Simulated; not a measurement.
# NBa2Bi, LDA: a self-consistent calculation at fixed positions

Program: an electronic-structure code (development build), plane waves with its own PAW datasets. The cell is a known structure type with other elements put in, at an estimated volume. It was generated, and needn't be a real material.

## Input

Lengths are in Å, energies in eV and positions fractional. Keys for the starting density, mixing and convergence are left out.

```yaml
crystal:
  lattice:
    - [4.37177, 0.0, 0.0]
    - [-2.185885, 3.786066, 0.0]
    - [0.0, -2.52404, 7.417676]
  atoms:
    - { symbol: "N", position: [0.5, 0.0, 0.5] }
    - { symbol: Ba, position: [0.24004, 0.48008, 0.72012] }
    - { symbol: Ba, position: [0.75996, 0.51992, 0.27988] }
    - { symbol: Bi, position: [0.0, 0.0, 0.0] }
kpoints:
  mp_grid: { grid: [5, 5, 3], shift: [0.0, 0.5, 0.5] }
magnetization:
  spin_polarized: false
scf:
  occupations: { method: methfessel_paxton, width: 0.0338 }
  lower_state_search: "off"
hamiltonian:
  pseudopotentials: { kind: paw }
  xc: lda
basis:
  ecutwfc: 420
```

## Result

- Free energy: -24019.3909 eV per cell, -6004.8477 eV per atom (its zero depends on the PAW datasets)
- Energy extrapolated to zero smearing: -24019.3912 eV per cell
- Valence electrons: 40
- k-points at the start of the run: 24
- Spin: not polarised

Electrons near each atom are the smooth valence density's integral over a sphere (radii in Å: N 1.02, Ba 1.40, Bi 1.40). The spheres may overlap, only waves up to 11 Å⁻¹ are summed, and the values aren't ionic charges.

| Atom | Electrons |
|---|---|
| N 1 | 4.41 |
| Ba 2 | 7.42 |
| Ba 3 | 7.42 |
| Bi 4 | 13.04 |

Long-wave Fourier components of the smooth valence density, as its integral over the cell times exp(-iG·r), in electrons:

| h k l | d, Å | Re | Im |
|---|---|---|---|
| 0 0 1 | 7.418 | 5.49 | 0.00 |
| 0 1 -1 | 3.732 | 6.27 | 0.00 |
| 1 0 0 | 3.732 | 6.26 | 0.00 |
| 1 -1 0 | 3.732 | 6.26 | 0.00 |
| 0 0 2 | 3.709 | 4.80 | 0.00 |
| 0 1 0 | 3.584 | 4.33 | 0.00 |
| 1 0 -1 | 3.584 | 4.32 | 0.00 |
| 1 -1 1 | 3.584 | 4.32 | 0.00 |
| 0 1 -2 | 3.130 | 19.1 | 0.00 |
| 1 0 1 | 3.130 | 19.0 | 0.00 |
| 1 -1 -1 | 3.130 | 19.0 | 0.00 |
| 0 1 1 | 2.884 | 6.22 | 0.00 |
| 1 0 -2 | 2.884 | 6.22 | 0.00 |
| 1 -1 2 | 2.884 | 6.22 | 0.00 |

This state isn't known to be the ground state.
